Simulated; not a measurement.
# PbS, a composed functional with spin-orbit coupling: a self-consistent calculation at fixed positions

Program: an electronic-structure code (development build), plane waves with its own PAW datasets. The cell is strained, with displaced atoms. It was generated, and needn't be a real material.

## Input

Lengths are in Å, energies in eV and positions fractional. Keys for the starting density, mixing and convergence are left out.

```yaml
crystal:
  lattice:
    - [-0.001301, 2.982267, 2.962574]
    - [2.935901, -0.021242, 2.982515]
    - [2.873964, 2.94027, 0.040696]
  atoms:
    - { symbol: Pb, position: [0.993193, 0.000161, 0.021116] }
    - { symbol: S, position: [0.502977, 0.513005, 0.488128] }
kpoints:
  mp_grid: { grid: [3, 3, 3], shift: [0, 0, 0] }
magnetization:
  noncollinear: true
  spin_orbit: true
scf:
  occupations: { method: fermi_dirac, width: 0.0334 }
hamiltonian:
  pseudopotentials: { kind: paw_fr }
  xc:
    exchange: hjs_pbesol
    correlation: pbesol
    exx: { coeff: 0.158, omega: 0.184 }
basis:
  ecutwfc: 420
```

## Result

The hybrid ran on the mesh above. Its free energy and density were then corrected to a 5×5×5 mesh, by adding the change that a PBEsol run showed between the two meshes.

- Free energy: -12691.2548 eV per cell, -6345.6274 eV per atom (its zero depends on the PAW datasets)
- Valence electrons: 20
- k-points at the start of the run: 14
- Spin: spinor wavefunctions, with every site's spin moment under 0.01 μB

Electrons near each atom are the smooth valence density's integral over a sphere (radii in Å: Pb 1.40, S 1.32). The spheres may overlap, only waves up to 11 Å⁻¹ are summed, and the values aren't ionic charges.

| Atom | Electrons |
|---|---|
| Pb 1 | 11.89 |
| S 2 | 5.23 |

Long-wave Fourier components of the smooth valence density, as its integral over the cell times exp(-iG·r), in electrons:

| h k l | d, Å | Re | Im |
|---|---|---|---|
| 0 1 0 | 3.438 | 5.22 | 0.25 |
| 1 0 0 | 3.406 | 5.18 | 0.41 |
| 1 1 1 | 3.405 | 5.15 | -0.68 |
| 0 0 1 | 3.342 | 5.09 | -1.32 |
| 1 0 1 | 2.971 | 9.96 | -0.51 |
| 1 1 0 | 2.952 | 9.88 | 0.03 |
| 0 1 1 | 2.905 | 9.64 | -0.96 |
| 2 1 1 | 2.102 | 5.63 | -0.27 |
| 1 -1 0 | 2.100 | 5.61 | 0.26 |
| 1 2 1 | 2.092 | 5.54 | -0.53 |
| 0 1 -1 | 2.086 | 5.50 | 0.45 |
| 1 1 2 | 2.055 | 5.25 | -0.95 |
| 1 0 -1 | 2.049 | 5.25 | 0.69 |
| 2 0 1 | 1.798 | 3.12 | -0.16 |

This state isn't known to be the ground state.
